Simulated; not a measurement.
# TbGa3, a composed functional: a self-consistent calculation at fixed positions

Program: an electronic-structure code (development build), plane waves with its own PAW datasets. The cell is a known structure type with other elements put in, then strained and with its atoms displaced. It was generated, and needn't be a real material.

## Input

Lengths are in Å, energies in eV and positions fractional. Keys for the starting density, mixing and convergence are left out.

```yaml
crystal:
  lattice:
    - [4.269048, -0.011652, 0.020918]
    - [-0.011652, 4.273115, -0.000931]
    - [0.020918, -0.000931, 4.280037]
  atoms:
    - { symbol: Tb, position: [0.972311, 0.940584, 0.013088] }
    - { symbol: Ga, position: [0.00247, 0.516534, 0.503247] }
    - { symbol: Ga, position: [0.473481, 0.990045, 0.491696] }
    - { symbol: Ga, position: [0.546812, 0.460729, 0.984682] }
kpoints:
  mp_grid: { grid: [4, 4, 4], shift: [0.5, 0.0, 0.0] }
magnetization:
  spin_polarized: false
scf:
  occupations: { method: fermi_dirac }
hamiltonian:
  pseudopotentials: { kind: paw }
  xc: { exchange: r2scan, correlation: pbe }
basis:
  ecutwfc: 500
```

## Result

- Free energy: -21320.6335 eV per cell, -5330.1584 eV per atom (its zero depends on the PAW datasets)
- Energy extrapolated to zero smearing: -21320.5794 eV per cell
- Valence electrons: 58
- k-points at the start of the run: 32
- Spin: not polarised

Electrons near each atom are the smooth valence density's integral over a sphere (radii in Å: Tb 1.40, Ga 1.40). The spheres may overlap, only waves up to 11 Å⁻¹ are summed, and the values aren't ionic charges.

| Atom | Electrons |
|---|---|
| Tb 1 | 16.96 |
| Ga 2 | 12.01 |
| Ga 3 | 11.98 |
| Ga 4 | 12.03 |

Long-wave Fourier components of the smooth valence density, as its integral over the cell times exp(-iG·r), in electrons:

| h k l | d, Å | Re | Im |
|---|---|---|---|
| 0 0 1 | 4.280 | 3.74 | -0.52 |
| 0 1 0 | 4.273 | 3.16 | 4.47 |
| 1 0 0 | 4.269 | 4.18 | 3.67 |
| 1 0 1 | 3.037 | 2.38 | 5.20 |
| 1 -1 0 | 3.028 | 0.99 | -8.78 |
| 0 1 -1 | 3.025 | 1.32 | 2.88 |
| 0 1 1 | 3.023 | 2.47 | -1.92 |
| 1 1 0 | 3.012 | 1.00 | 4.61 |
| 1 0 -1 | 3.008 | 2.67 | 7.41 |
| 1 -1 1 | 2.481 | 32.7 | -4.35 |
| 1 1 1 | 2.471 | 32.4 | 5.82 |
| 1 -1 -1 | 2.464 | 32.1 | -4.63 |
| 1 1 -1 | 2.455 | 31.6 | 5.09 |
| 0 0 2 | 2.140 | 29.8 | 0.52 |

This state isn't known to be the ground state.
